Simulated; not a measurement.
# Nb4Ir4Ge4, PBE: a self-consistent calculation at fixed positions

Program: an electronic-structure code (development build), plane waves with its own PAW datasets. The cell is a slab in vacuum. It was generated, and needn't be a real material.

## Input

Lengths are in Å, energies in eV and positions fractional. Keys for the starting density, mixing and convergence are left out.

```yaml
crystal:
  lattice:
    - [3.958284, 0.0, 0.0]
    - [0.00631, 7.369512, 0.0]
    - [0.0, 0.0, 22.978983]
  atoms:
    - { symbol: Nb, position: [0.233896, 0.678463, 0.40398334] }
    - { symbol: Nb, position: [0.712731, 0.159647, 0.56230807] }
    - { symbol: Nb, position: [0.223951, 0.820059, 0.54603616] }
    - { symbol: Nb, position: [0.741534, 0.317506, 0.41860483] }
    - { symbol: Ir, position: [0.21445, 0.432578, 0.50979488] }
    - { symbol: Ir, position: [0.723826, 0.9386, 0.4529812] }
    - { symbol: Ir, position: [0.247932, 0.056316, 0.36990323] }
    - { symbol: Ir, position: [0.719346, 0.558229, 0.59956761] }
    - { symbol: Ge, position: [0.192175, 0.373103, 0.62377919] }
    - { symbol: Ge, position: [0.710133, 0.873589, 0.63009677] }
    - { symbol: Ge, position: [0.226778, 0.119836, 0.47940656] }
    - { symbol: Ge, position: [0.718334, 0.624181, 0.48377423] }
kpoints:
  mp_grid: { grid: [5, 3, 1], shift: [0.0, 0.0, 0.0] }
magnetization:
  spin_polarized: false
scf:
  occupations: { method: fermi_dirac }
  lower_state_search: "off"
hamiltonian:
  pseudopotentials: { kind: paw }
  xc: pbe
efield:
  axis: 3
  dipole_correction: true
basis:
  ecutwfc: 420
```

## Result

- Free energy: -83126.4936 eV per cell, -6927.2078 eV per atom (its zero depends on the PAW datasets)
- Energy extrapolated to zero smearing: -83126.2875 eV per cell
- Valence electrons: 176
- k-points at the start of the run: 8
- Spin: not polarised

Electrons near each atom are the smooth valence density's integral over a sphere (radii in Å: Nb 1.40, Ir 1.40, Ge 1.40). The spheres may overlap, only waves up to 11 Å⁻¹ are summed, and the values aren't ionic charges.

| Atom | Electrons |
|---|---|
| Nb 1 | 11.04 |
| Nb 2 | 11.17 |
| Nb 3 | 11.18 |
| Nb 4 | 11.06 |
| Ir 5 | 16.12 |
| Ir 6 | 16.12 |
| Ir 7 | 15.70 |
| Ir 8 | 16.01 |
| Ge 9 | 13.05 |
| Ge 10 | 13.00 |
| Ge 11 | 13.66 |
| Ge 12 | 13.56 |

Long-wave Fourier components of the smooth valence density, as the integral over the cell of the density times exp(-iG·r), in electrons:

| h k l | d, Å | Re | Im |
|---|---|---|---|
| 0 0 1 | 22.979 | -151 | 5.40 |
| 0 0 2 | 11.489 | 89.4 | -6.42 |
| 0 0 3 | 7.660 | -23.6 | 1.31 |
| 0 1 0 | 7.370 | 1.97 | 0.41 |
| 0 1 1 | 7.018 | -4.13 | -15.5 |
| 0 1 -1 | 7.018 | 4.04 | 14.7 |
| 0 1 2 | 6.203 | 1.20 | 22.3 |
| 0 1 -2 | 6.203 | -8.76 | -21.7 |
| 0 0 4 | 5.745 | -17.4 | 7.93 |
| 0 1 3 | 5.311 | 3.55 | -17.9 |
| 0 1 -3 | 5.311 | 7.56 | 18.2 |
| 0 0 5 | 4.596 | 23.0 | -16.7 |
| 0 1 4 | 4.531 | -5.83 | 6.25 |
| 0 1 -4 | 4.531 | -0.68 | -8.23 |

This state isn't known to be the ground state.
